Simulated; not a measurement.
# Cs4In6, RPBE: a self-consistent calculation at fixed positions

Program: an electronic-structure code (development build), plane waves with its own PAW datasets. The cell matches entry 1525490 of the Crystallography Open Database, at 0.988 times its volume per atom.

## Input

Lengths are in Å, energies in eV and positions fractional. Keys for the starting density, mixing and convergence are left out.

```yaml
crystal:
  lattice:
    - [-3.44136025, 3.44136025, 8.22340673]
    - [3.44136025, -3.44136025, 8.22340673]
    - [3.44136025, 3.44136025, -8.22340673]
  atoms:
    - { symbol: Cs, position: [0.25, 0.75, 0.5] }
    - { symbol: In, position: [0.9941, 0.2891, 0.295] }
    - { symbol: In, position: [0.7109, 0.0059, 0.705] }
    - { symbol: In, position: [0.9941, 0.6991, 0.705] }
    - { symbol: In, position: [0.3009, 0.0059, 0.295] }
    - { symbol: In, position: [0.1398, 0.1398, 0.0] }
    - { symbol: In, position: [0.8602, 0.8602, 0.0] }
    - { symbol: Cs, position: [0.388, 0.388, 0.0] }
    - { symbol: Cs, position: [0.612, 0.612, 0.0] }
    - { symbol: Cs, position: [0.75, 0.25, 0.5] }
kpoints:
  mp_grid: { grid: [3, 3, 4], shift: [0.5, 0.5, 0.5] }
magnetization:
  spin_polarized: false
scf:
  occupations: { method: fermi_dirac }
  lower_state_search: "off"
hamiltonian:
  pseudopotentials: { kind: paw }
  xc: rpbe
basis:
  ecutwfc: 420
```

## Result

- Free energy: -56360.1977 eV per cell, -5636.0198 eV per atom (its zero depends on the PAW datasets)
- Energy extrapolated to zero smearing: -56360.1793 eV per cell
- Valence electrons: 114
- k-points at the start of the run: 12
- Spin: not polarised

Electrons near each atom are the smooth valence density's integral over a sphere (radii in Å: Cs 1.40, In 1.40). The spheres may overlap, only waves up to 11 Å⁻¹ are summed, and the values aren't ionic charges.

| Atom | Electrons |
|---|---|
| Cs 1 | 6.71 |
| In 2 | 11.50 |
| In 3 | 11.50 |
| In 4 | 11.50 |
| In 5 | 11.50 |
| In 6 | 11.45 |
| In 7 | 11.45 |
| Cs 8 | 6.71 |
| Cs 9 | 6.71 |
| Cs 10 | 6.71 |

Long-wave Fourier components of the smooth valence density, as the integral over the cell of the density times exp(-iG·r), in electrons:

| h k l | d, Å | Re | Im |
|---|---|---|---|
| 1 1 -1 | 8.223 | 30.7 | 0.00 |
| 1 0 -1 | 6.349 | 20.6 | -1.09 |
| 0 1 0 | 6.349 | 20.6 | -1.09 |
| 0 1 -1 | 6.349 | 20.6 | 1.09 |
| 1 0 0 | 6.349 | 20.6 | 1.09 |
| 0 0 1 | 4.867 | 9.17 | 0.00 |
| 1 -1 0 | 4.867 | 9.17 | 0.00 |
| 2 1 -2 | 4.288 | 1.84 | -2.76 |
| 1 2 -2 | 4.288 | 1.84 | 2.76 |
| 1 2 -1 | 4.288 | 1.84 | -2.76 |
| 2 1 -1 | 4.288 | 1.84 | 2.76 |
| 0 2 -1 | 4.188 | -3.10 | 0.00 |
| 1 1 0 | 4.188 | -3.10 | 0.00 |
| 1 1 -2 | 4.188 | -3.10 | 0.00 |

This state isn't known to be the ground state.
